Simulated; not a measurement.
# S6Ba2Ag2Er2, PBE: a self-consistent calculation at fixed positions

Program: an electronic-structure code (development build), plane waves with its own PAW datasets. The cell is strained, with displaced atoms. It was generated, and needn't be a real material.

## Input

Lengths are in Å, energies in eV and positions fractional. Keys for the starting density, mixing and convergence are left out.

```yaml
crystal:
  lattice:
    - [-0.026628, 4.004594, -0.021365]
    - [8.388847, -2.059812, 0.004975]
    - [1.886682, 0.031169, -8.107719]
  atoms:
    - { symbol: S, position: [0.501255, 0.022674, 0.503267] }
    - { symbol: S, position: [0.591701, 0.350787, 0.694232] }
    - { symbol: S, position: [0.350282, 0.631568, 0.322272] }
    - { symbol: S, position: [0.022234, 0.004993, 0.994233] }
    - { symbol: S, position: [0.312665, 0.653803, 0.864764] }
    - { symbol: S, position: [0.621757, 0.337604, 0.158595] }
    - { symbol: Ba, position: [0.117843, 0.260879, 0.45031] }
    - { symbol: Ba, position: [0.892905, 0.716223, 0.542696] }
    - { symbol: Ag, position: [0.46843, 0.990881, 0.761009] }
    - { symbol: Ag, position: [0.468709, 0.963491, 0.203365] }
    - { symbol: Er, position: [0.138161, 0.348689, 0.916281] }
    - { symbol: Er, position: [0.845402, 0.663942, 0.072397] }
kpoints:
  mp_grid: { grid: [5, 3, 3], shift: [0.5, 0.0, 0.5] }
magnetization:
  spin_polarized: false
scf:
  occupations: { method: fermi_dirac }
  lower_state_search: "off"
hamiltonian:
  pseudopotentials: { kind: paw }
  xc: pbe
basis:
  ecutwfc: 420
```

## Result

- Free energy: -56680.6716 eV per cell, -4723.3893 eV per atom (its zero depends on the PAW datasets)
- Energy extrapolated to zero smearing: -56680.0679 eV per cell
- Valence electrons: 138
- k-points at the start of the run: 23
- Spin: not polarised

Electrons near each atom are the smooth valence density's integral over a sphere (radii in Å: S 1.32, Ba 1.40, Ag 1.40, Er 1.40). The spheres may overlap, only waves up to 11 Å⁻¹ are summed, and the values aren't ionic charges.

| Atom | Electrons |
|---|---|
| S 1 | 5.72 |
| S 2 | 5.42 |
| S 3 | 5.41 |
| S 4 | 5.32 |
| S 5 | 5.51 |
| S 6 | 5.37 |
| Ba 7 | 7.51 |
| Ba 8 | 7.44 |
| Ag 9 | 18.24 |
| Ag 10 | 17.97 |
| Er 11 | 20.04 |
| Er 12 | 20.02 |

Long-wave Fourier components of the smooth valence density, as the integral over the cell of the density times exp(-iG·r), in electrons:

| h k l | d, Å | Re | Im |
|---|---|---|---|
| 0 1 0 | 8.155 | 8.37 | 4.24 |
| 0 0 1 | 8.106 | 28.5 | 1.65 |
| 0 1 1 | 6.541 | 2.63 | 3.49 |
| 0 1 -1 | 5.189 | -25.1 | 2.97 |
| 0 2 0 | 4.078 | 7.68 | 6.33 |
| 0 0 2 | 4.053 | 0.83 | -3.49 |
| 0 2 1 | 4.029 | -9.14 | 7.56 |
| 0 1 2 | 4.011 | -5.66 | -8.66 |
| 1 -1 0 | 3.903 | -16.1 | -2.68 |
| 1 0 0 | 3.875 | -10.6 | -7.37 |
| 1 0 1 | 3.587 | 22.6 | 0.67 |
| 1 -1 -1 | 3.578 | 13.4 | 2.36 |
| 1 -1 1 | 3.458 | -3.14 | -0.87 |
| 1 0 -1 | 3.411 | 1.48 | -1.02 |

This state isn't known to be the ground state. Spin polarisation was switched off, and a magnetic state may lie much lower.
